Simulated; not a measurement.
# KH, r2SCAN: a self-consistent calculation at fixed positions

Program: an electronic-structure code (development build), plane waves with its own PAW datasets. The cell matches entry 9008653 of the Crystallography Open Database, at 1.024 times its volume per atom.

## Input

Lengths are in Å, energies in eV and positions fractional. Keys for the starting density, mixing and convergence are left out.

```yaml
crystal:
  lattice:
    - [0.0, 2.872242, 2.872242]
    - [2.872242, 0.0, 2.872242]
    - [2.872242, 2.872242, 0.0]
  atoms:
    - { symbol: K, position: [0.0, 0.0, 0.0] }
    - { symbol: H, position: [0.5, 0.5, 0.5] }
kpoints:
  mp_grid: { grid: [5, 5, 5], shift: [0.0, 0.0, 0.0] }
magnetization:
  spin_polarized: false
scf:
  occupations: { method: fermi_dirac, width: 0.0768 }
  lower_state_search: "off"
hamiltonian:
  pseudopotentials: { kind: paw }
  xc: r2scan
basis:
  ecutwfc: 500
```

## Result

- Free energy: -1559.0038 eV per cell, -779.5019 eV per atom (its zero depends on the PAW datasets)
- Energy extrapolated to zero smearing: -1559.0038 eV per cell
- Valence electrons: 10
- k-points at the start of the run: 10
- Spin: not polarised

Electrons near each atom are the smooth valence density's integral over a sphere (radii in Å: K 1.40, H 0.66). The spheres may overlap, only waves up to 11 Å⁻¹ are summed, and the values aren't ionic charges.

| Atom | Electrons |
|---|---|
| K 1 | 7.82 |
| H 2 | 0.61 |

Long-wave Fourier components of the smooth valence density, as its integral over the cell times exp(-iG·r), in electrons:

| h k l | d, Å | Re | Im |
|---|---|---|---|
| 1 1 1 | 3.317 | 4.57 | 0.00 |
| 0 0 1 | 3.317 | 4.57 | 0.00 |
| 0 1 0 | 3.317 | 4.57 | 0.00 |
| 1 0 0 | 3.317 | 4.57 | 0.00 |
| 0 1 1 | 2.872 | 5.69 | 0.00 |
| 1 0 1 | 2.872 | 5.69 | 0.00 |
| 1 1 0 | 2.872 | 5.69 | 0.00 |
| 1 2 1 | 2.031 | 3.48 | 0.00 |
| 2 1 1 | 2.031 | 3.48 | 0.00 |
| 0 1 -1 | 2.031 | 3.48 | 0.00 |
| 1 0 -1 | 2.031 | 3.48 | 0.00 |
| 1 1 2 | 2.031 | 3.48 | 0.00 |
| 1 -1 0 | 2.031 | 3.48 | 0.00 |
| 0 2 1 | 1.732 | 1.82 | 0.00 |

This state isn't known to be the ground state.
